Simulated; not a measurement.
# PtAu2, PBE: a self-consistent calculation at fixed positions

Program: an electronic-structure code (development build), plane waves with its own PAW datasets. The cell is a known structure type with other elements put in, at an estimated volume. It was generated, and needn't be a real material.

## Input

Lengths are in Å, energies in eV and positions fractional. Keys for the starting density, mixing and convergence are left out.

```yaml
crystal:
  lattice:
    - [0.0, 2.923012, 2.923012]
    - [2.923012, 0.0, 2.923012]
    - [2.923012, 2.923012, 0.0]
  atoms:
    - { symbol: Pt, position: [0.0, 0.0, 0.0] }
    - { symbol: Au, position: [0.25, 0.25, 0.25] }
    - { symbol: Au, position: [0.75, 0.75, 0.75] }
kpoints:
  mp_grid: { grid: [5, 5, 5], shift: [0.0, 0.0, 0.0] }
magnetization:
  spin_polarized: false
scf:
  occupations: { method: fermi_dirac, width: 0.1267 }
  lower_state_search: "off"
hamiltonian:
  pseudopotentials: { kind: paw }
  xc: pbe
basis:
  ecutwfc: 420
```

## Result

- Free energy: -38819.5620 eV per cell, -12939.8540 eV per atom (its zero depends on the PAW datasets)
- Energy extrapolated to zero smearing: -38819.5403 eV per cell
- Valence electrons: 56
- k-points at the start of the run: 10
- Spin: not polarised

Electrons near each atom are the smooth valence density's integral over a sphere (radii in Å: Pt 1.40, Au 1.40). The spheres may overlap, only waves up to 11 Å⁻¹ are summed, and the values aren't ionic charges.

| Atom | Electrons |
|---|---|
| Pt 1 | 17.57 |
| Au 2 | 18.20 |
| Au 3 | 18.20 |

Long-wave Fourier components of the smooth valence density, as its integral over the cell times exp(-iG·r), in electrons:

| h k l | d, Å | Re | Im |
|---|---|---|---|
| 0 1 0 | 3.375 | 12.0 | 0.00 |
| 1 0 0 | 3.375 | 12.0 | 0.00 |
| 0 0 1 | 3.375 | 12.0 | 0.00 |
| 1 1 1 | 3.375 | 12.0 | 0.00 |
| 0 1 1 | 2.923 | -12.2 | 0.00 |
| 1 0 1 | 2.923 | -12.2 | 0.00 |
| 1 1 0 | 2.923 | -12.2 | 0.00 |
| 1 -1 0 | 2.067 | 21.7 | 0.00 |
| 0 1 -1 | 2.067 | 21.7 | 0.00 |
| 1 0 -1 | 2.067 | 21.7 | 0.00 |
| 1 2 1 | 2.067 | 21.7 | 0.00 |
| 2 1 1 | 2.067 | 21.7 | 0.00 |
| 1 1 2 | 2.067 | 21.7 | 0.00 |
| 0 2 1 | 1.763 | 4.94 | 0.00 |

This state isn't known to be the ground state.
